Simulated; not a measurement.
# Ge2Ti2Y2, PBE: a self-consistent calculation at fixed positions

Program: an electronic-structure code (development build), plane waves with its own PAW datasets. The cell is strained, with displaced atoms. It was generated, and needn't be a real material.

## Input

Lengths are in Å, energies in eV and positions fractional. Keys for the starting density, mixing and convergence are left out.

```yaml
crystal:
  lattice:
    - [-0.033005, 4.045798, 0.009551]
    - [4.098548, -0.033005, 0.011099]
    - [2.01186, 1.9884, -7.658994]
  atoms:
    - { symbol: Ge, position: [0.122165, 0.144661, 0.730179] }
    - { symbol: Ge, position: [0.866946, 0.846623, 0.271059] }
    - { symbol: Ti, position: [0.504236, 0.006, 0.004804] }
    - { symbol: Ti, position: [0.99967, 0.500895, 0.999427] }
    - { symbol: "Y", position: [0.332759, 0.314973, 0.339342] }
    - { symbol: "Y", position: [0.656666, 0.672551, 0.674336] }
kpoints:
  mp_grid: { grid: [5, 5, 3], shift: [0.0, 0.0, 0.0] }
magnetization:
  spin_polarized: false
scf:
  occupations: { method: methfessel_paxton, width: 0.0167 }
  lower_state_search: "off"
hamiltonian:
  pseudopotentials: { kind: paw }
  xc: pbe
basis:
  ecutwfc: 420
```

## Result

- Free energy: -21290.3506 eV per cell, -3548.3918 eV per atom (its zero depends on the PAW datasets)
- Energy extrapolated to zero smearing: -21290.3506 eV per cell
- Valence electrons: 74
- k-points at the start of the run: 38
- Spin: not polarised

Electrons near each atom are the smooth valence density's integral over a sphere (radii in Å: Ge 1.40, Ti 1.40, Y 1.40). The spheres may overlap, only waves up to 11 Å⁻¹ are summed, and the values aren't ionic charges.

| Atom | Electrons |
|---|---|
| Ge 1 | 13.12 |
| Ge 2 | 13.11 |
| Ti 3 | 10.80 |
| Ti 4 | 10.81 |
| Y 5 | 8.89 |
| Y 6 | 8.92 |

Long-wave Fourier components of the smooth valence density, as its integral over the cell times exp(-iG·r), in electrons:

| h k l | d, Å | Re | Im |
|---|---|---|---|
| 0 0 1 | 7.669 | 9.11 | 0.13 |
| 0 1 0 | 3.965 | 7.17 | -0.15 |
| 0 1 1 | 3.954 | 8.19 | -0.17 |
| 1 0 0 | 3.916 | 8.20 | 0.56 |
| 1 0 1 | 3.907 | 7.23 | 1.04 |
| 0 0 2 | 3.835 | -10.9 | 0.29 |
| 0 1 -1 | 3.206 | -6.52 | 0.39 |
| 0 1 2 | 3.189 | -4.61 | -1.59 |
| 1 0 -1 | 3.180 | -5.04 | 0.20 |
| 1 0 2 | 3.165 | -6.08 | -0.30 |
| 1 -1 0 | 2.903 | 14.8 | -0.06 |
| 1 1 1 | 2.856 | 14.8 | 2.04 |
| 1 -1 1 | 2.715 | -23.5 | 0.31 |
| 1 -1 -1 | 2.714 | -16.9 | -0.45 |

This state isn't known to be the ground state.
